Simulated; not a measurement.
# Se4Cm2, PBE: a self-consistent calculation at fixed positions

Program: an electronic-structure code (development build), plane waves with its own PAW datasets. The cell is strained, with displaced atoms. It was generated, and needn't be a real material.

## Input

Lengths are in Å, energies in eV and positions fractional. Keys for the starting density, mixing and convergence are left out.

```yaml
crystal:
  lattice:
    - [3.962464, -0.024929, -0.015568]
    - [-0.024929, 4.089055, -0.019004]
    - [-0.031809, -0.038829, 8.200691]
  atoms:
    - { symbol: Se, position: [0.037804, 0.96618, 0.033303] }
    - { symbol: Se, position: [0.533308, 0.547714, 0.993496] }
    - { symbol: Se, position: [0.538658, 0.995607, 0.602723] }
    - { symbol: Se, position: [0.078635, 0.477237, 0.372972] }
    - { symbol: Cm, position: [0.501279, 0.983446, 0.271413] }
    - { symbol: Cm, position: [0.978405, 0.4806, 0.757535] }
kpoints:
  mp_grid: { grid: [5, 5, 3], shift: [0.5, 0.0, 0.5] }
magnetization:
  spin_polarized: false
scf:
  occupations: { method: fermi_dirac }
  lower_state_search: "off"
hamiltonian:
  pseudopotentials: { kind: paw }
  xc: pbe
basis:
  ecutwfc: 420
```

## Result

- Free energy: -54263.2784 eV per cell, -9043.8797 eV per atom (its zero depends on the PAW datasets)
- Energy extrapolated to zero smearing: -54262.6946 eV per cell
- Valence electrons: 100
- k-points at the start of the run: 38
- Spin: not polarised

Electrons near each atom are the smooth valence density's integral over a sphere (radii in Å: Se 1.40, Cm 1.40). The spheres may overlap, only waves up to 11 Å⁻¹ are summed, and the values aren't ionic charges.

| Atom | Electrons |
|---|---|
| Se 1 | 15.14 |
| Se 2 | 15.18 |
| Se 3 | 15.06 |
| Se 4 | 15.07 |
| Cm 5 | 15.63 |
| Cm 6 | 15.52 |

Long-wave Fourier components of the smooth valence density, as its integral over the cell times exp(-iG·r), in electrons:

| h k l | d, Å | Re | Im |
|---|---|---|---|
| 0 0 1 | 8.200 | 5.76 | -4.13 |
| 0 0 2 | 4.100 | 3.20 | 0.86 |
| 0 1 0 | 4.089 | 0.45 | 4.76 |
| 1 0 0 | 3.962 | -1.37 | -1.56 |
| 0 1 -1 | 3.673 | -4.93 | 16.5 |
| 0 1 1 | 3.645 | -1.88 | -2.82 |
| 1 0 -1 | 3.579 | 11.7 | -3.29 |
| 1 0 1 | 3.557 | -4.35 | 6.18 |
| 0 1 -2 | 2.909 | 0.55 | 29.9 |
| 0 1 2 | 2.882 | 5.14 | -18.9 |
| 1 -1 0 | 2.863 | -16.9 | 6.34 |
| 1 0 -2 | 2.861 | -10.3 | -13.2 |
| 1 0 2 | 2.838 | 1.96 | 12.1 |
| 1 1 0 | 2.828 | -18.2 | -2.74 |

This state isn't known to be the ground state.
